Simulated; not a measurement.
# Pb2Co3S2, PBE: a self-consistent calculation at fixed positions

Program: an electronic-structure code (development build), plane waves with its own PAW datasets. The cell is a known structure type with other elements put in, then strained and with its atoms displaced. It was generated, and needn't be a real material.

## Input

Lengths are in Å, energies in eV and positions fractional. Keys for the starting density, mixing and convergence are left out.

```yaml
crystal:
  lattice:
    - [2.681817, -1.59738, -4.407642]
    - [-0.089006, 3.331546, -4.510504]
    - [2.710776, 1.511324, 4.4558]
  atoms:
    - { symbol: Pb, position: [0.989048, 0.996917, 0.989652] }
    - { symbol: Pb, position: [0.50116, 0.489843, 0.494856] }
    - { symbol: Co, position: [0.503788, 0.995321, 0.496807] }
    - { symbol: Co, position: [0.01056, 0.524944, 0.529405] }
    - { symbol: Co, position: [0.0027, 0.991738, 0.485933] }
    - { symbol: S, position: [0.277621, 0.28801, 0.857125] }
    - { symbol: S, position: [0.712817, 0.721544, 0.130194] }
kpoints:
  mp_grid: { grid: [4, 4, 4], shift: [0.5, 0.5, 0.5] }
magnetization:
  spin_polarized: false
scf:
  occupations: { method: fermi_dirac }
  lower_state_search: "off"
hamiltonian:
  pseudopotentials: { kind: paw }
  xc: pbe
basis:
  ecutwfc: 420
```

## Result

- Free energy: -40996.0879 eV per cell, -5856.5840 eV per atom (its zero depends on the PAW datasets)
- Energy extrapolated to zero smearing: -40995.9884 eV per cell
- Valence electrons: 91
- k-points at the start of the run: 32
- Spin: not polarised

Electrons near each atom are the smooth valence density's integral over a sphere (radii in Å: Pb 1.40, Co 1.39, S 1.32). The spheres may overlap, only waves up to 11 Å⁻¹ are summed, and the values aren't ionic charges.

| Atom | Electrons |
|---|---|
| Pb 1 | 12.13 |
| Pb 2 | 12.09 |
| Co 3 | 16.85 |
| Co 4 | 16.83 |
| Co 5 | 16.98 |
| S 6 | 5.46 |
| S 7 | 5.46 |

Long-wave Fourier components of the smooth valence density, as its integral over the cell times exp(-iG·r), in electrons:

| h k l | d, Å | Re | Im |
|---|---|---|---|
| 0 1 0 | 4.634 | 13.3 | 3.14 |
| 1 0 0 | 4.459 | 13.0 | -0.15 |
| 1 1 -1 | 4.456 | 12.3 | 0.10 |
| 0 0 1 | 4.398 | -38.3 | 1.66 |
| 0 1 -1 | 3.947 | -1.75 | 1.11 |
| 1 0 -1 | 3.883 | -1.61 | -1.08 |
| 1 1 0 | 3.823 | -1.79 | 4.87 |
| 1 -1 0 | 2.825 | 6.34 | -1.17 |
| 1 2 -1 | 2.800 | 6.34 | 3.16 |
| 0 1 1 | 2.749 | 3.54 | -5.09 |
| 1 1 -2 | 2.714 | 3.67 | -3.57 |
| 2 1 -1 | 2.700 | 5.46 | 0.74 |
| 1 0 1 | 2.695 | 4.23 | 3.30 |
| 0 2 -1 | 2.427 | -34.1 | 0.24 |

This state isn't known to be the ground state.
